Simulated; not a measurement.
# Sr4Pd4In2, PBE: a self-consistent calculation at fixed positions

Program: an electronic-structure code (development build), plane waves with its own PAW datasets. The cell matches entry 7222639 of the Crystallography Open Database, at 0.974 times its volume per atom.

## Input

Lengths are in Å, energies in eV and positions fractional. Keys for the starting density, mixing and convergence are left out.

```yaml
crystal:
  lattice:
    - [0.0, 5.983078, 0.0]
    - [5.198387, -2.991539, 0.0]
    - [1.94746, 0.0, -8.000936]
  atoms:
    - { symbol: Sr, position: [0.49104, 0.70288, 0.64786] }
    - { symbol: Sr, position: [0.78816, 0.29712, 0.85214] }
    - { symbol: Sr, position: [0.50896, 0.29712, 0.35214] }
    - { symbol: Sr, position: [0.21184, 0.70288, 0.14786] }
    - { symbol: Pd, position: [0.2688, 0.26626, 0.99699] }
    - { symbol: Pd, position: [0.00254, 0.73374, 0.50301] }
    - { symbol: Pd, position: [0.7312, 0.73374, 0.00301] }
    - { symbol: Pd, position: [0.99746, 0.26626, 0.49699] }
    - { symbol: In, position: [0.1345, 0.0, 0.75] }
    - { symbol: In, position: [0.8655, 0.0, 0.25] }
kpoints:
  mp_grid: { grid: [4, 4, 3], shift: [0.0, 0.0, 0.0] }
magnetization:
  spin_polarized: false
scf:
  occupations: { method: fermi_dirac, width: 0.0366 }
  lower_state_search: "off"
hamiltonian:
  pseudopotentials: { kind: paw }
  xc: pbe
basis:
  ecutwfc: 420
```

## Result

- Free energy: -53270.4474 eV per cell, -5327.0447 eV per atom (its zero depends on the PAW datasets)
- Energy extrapolated to zero smearing: -53270.4380 eV per cell
- Valence electrons: 138
- k-points at the start of the run: 17
- Spin: not polarised

Electrons near each atom are the smooth valence density's integral over a sphere (radii in Å: Sr 1.40, Pd 1.40, In 1.40). The spheres may overlap, only waves up to 11 Å⁻¹ are summed, and the values aren't ionic charges.

| Atom | Electrons |
|---|---|
| Sr 1 | 8.07 |
| Sr 2 | 8.07 |
| Sr 3 | 8.07 |
| Sr 4 | 8.07 |
| Pd 5 | 17.29 |
| Pd 6 | 17.29 |
| Pd 7 | 17.29 |
| Pd 8 | 17.29 |
| In 9 | 11.60 |
| In 10 | 11.60 |

Long-wave Fourier components of the smooth valence density, as its integral over the cell times exp(-iG·r), in electrons:

| h k l | d, Å | Re | Im |
|---|---|---|---|
| 1 0 0 | 5.148 | 30.2 | 0.00 |
| 1 -1 0 | 5.148 | 30.2 | 0.00 |
| 0 1 0 | 5.051 | 6.23 | 0.00 |
| 1 0 1 | 4.588 | -17.6 | 0.00 |
| 1 -1 -1 | 4.588 | 17.6 | 0.00 |
| 1 0 -1 | 4.110 | -28.1 | 0.00 |
| 1 -1 1 | 4.110 | 28.1 | 0.00 |
| 0 0 2 | 4.000 | 30.3 | 0.00 |
| 0 1 2 | 3.574 | 1.47 | 0.00 |
| 1 0 2 | 3.361 | 4.19 | 0.00 |
| 1 -1 -2 | 3.361 | 4.19 | 0.00 |
| 2 -1 0 | 2.991 | -11.4 | 0.00 |
| 1 0 -2 | 2.989 | 20.8 | 0.00 |
| 1 -1 2 | 2.989 | 20.8 | 0.00 |

This state isn't known to be the ground state.
